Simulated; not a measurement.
# O6Rb6B2P2, LDA: a self-consistent calculation at fixed positions

Program: an electronic-structure code (development build), plane waves with its own PAW datasets. The cell is a known structure type with other elements put in, at an estimated volume. It was generated, and needn't be a real material.

## Input

Lengths are in Å, energies in eV and positions fractional. Keys for the starting density, mixing and convergence are left out.

```yaml
crystal:
  lattice:
    - [5.6799, 0.0, 0.0]
    - [-2.83995, 4.918941, 0.0]
    - [0.0, 0.0, 13.722916]
  atoms:
    - { symbol: O, position: [0.51558, 0.03116, 0.25] }
    - { symbol: O, position: [0.48442, 0.51558, 0.75] }
    - { symbol: O, position: [0.96884, 0.48442, 0.25] }
    - { symbol: O, position: [0.48442, 0.96884, 0.75] }
    - { symbol: O, position: [0.51558, 0.48442, 0.25] }
    - { symbol: O, position: [0.03116, 0.51558, 0.75] }
    - { symbol: Rb, position: [0.0, 0.0, 0.25] }
    - { symbol: Rb, position: [0.0, 0.0, 0.75] }
    - { symbol: Rb, position: [0.3333, 0.6667, 0.10001] }
    - { symbol: Rb, position: [0.6666, 0.3333, 0.60001] }
    - { symbol: Rb, position: [0.3333, 0.6667, 0.39999] }
    - { symbol: Rb, position: [0.6667, 0.3334, 0.89999] }
    - { symbol: B, position: [0.3333, 0.6667, 0.75] }
    - { symbol: B, position: [0.6666, 0.3333, 0.25] }
    - { symbol: P, position: [0.0, 0.0, 0.0] }
    - { symbol: P, position: [0.0, 0.0, 0.5] }
kpoints:
  mp_grid: { grid: [4, 4, 2], shift: [0.0, 0.0, 0.0] }
magnetization:
  spin_polarized: false
scf:
  occupations: { method: fermi_dirac }
  lower_state_search: "off"
hamiltonian:
  pseudopotentials: { kind: paw }
  xc: lda
basis:
  ecutwfc: 420
```

## Result

- Free energy: -24108.7925 eV per cell, -1506.7995 eV per atom (its zero depends on the PAW datasets)
- Energy extrapolated to zero smearing: -24108.3560 eV per cell
- Valence electrons: 106
- k-points at the start of the run: 20
- Spin: not polarised

Electrons near each atom are the smooth valence density's integral over a sphere (radii in Å: O 0.95, Rb 1.40, B 1.15, P 1.39). The spheres may overlap, only waves up to 11 Å⁻¹ are summed, and the values aren't ionic charges.

| Atom | Electrons |
|---|---|
| O 1 | 5.63 |
| O 2 | 5.62 |
| O 3 | 5.62 |
| O 4 | 5.63 |
| O 5 | 5.63 |
| O 6 | 5.63 |
| Rb 7 | 7.50 |
| Rb 8 | 7.50 |
| Rb 9 | 7.47 |
| Rb 10 | 7.47 |
| Rb 11 | 7.47 |
| Rb 12 | 7.47 |
| B 13 | 4.14 |
| B 14 | 4.14 |
| P 15 | 3.92 |
| P 16 | 3.92 |

Long-wave Fourier components of the smooth valence density, as its integral over the cell times exp(-iG·r), in electrons:

| h k l | d, Å | Re | Im |
|---|---|---|---|
| 0 0 2 | 6.862 | -37.5 | 0.00 |
| 0 1 0 | 4.919 | -6.27 | 0.00 |
| 1 0 0 | 4.919 | -6.27 | 0.00 |
| 1 -1 0 | 4.919 | -6.28 | 0.00 |
| 0 1 1 | 4.630 | 5.19 | 0.00 |
| 0 1 -1 | 4.630 | -5.19 | 0.00 |
| 1 0 1 | 4.630 | -5.19 | 0.00 |
| 1 0 -1 | 4.630 | 5.19 | 0.00 |
| 1 -1 1 | 4.630 | 5.19 | 0.00 |
| 1 -1 -1 | 4.630 | -5.19 | 0.00 |
| 0 1 2 | 3.998 | 3.06 | 0.00 |
| 0 1 -2 | 3.998 | 3.07 | 0.00 |
| 1 0 2 | 3.998 | 3.07 | 0.00 |
| 1 0 -2 | 3.998 | 3.07 | 0.00 |

This state isn't known to be the ground state.
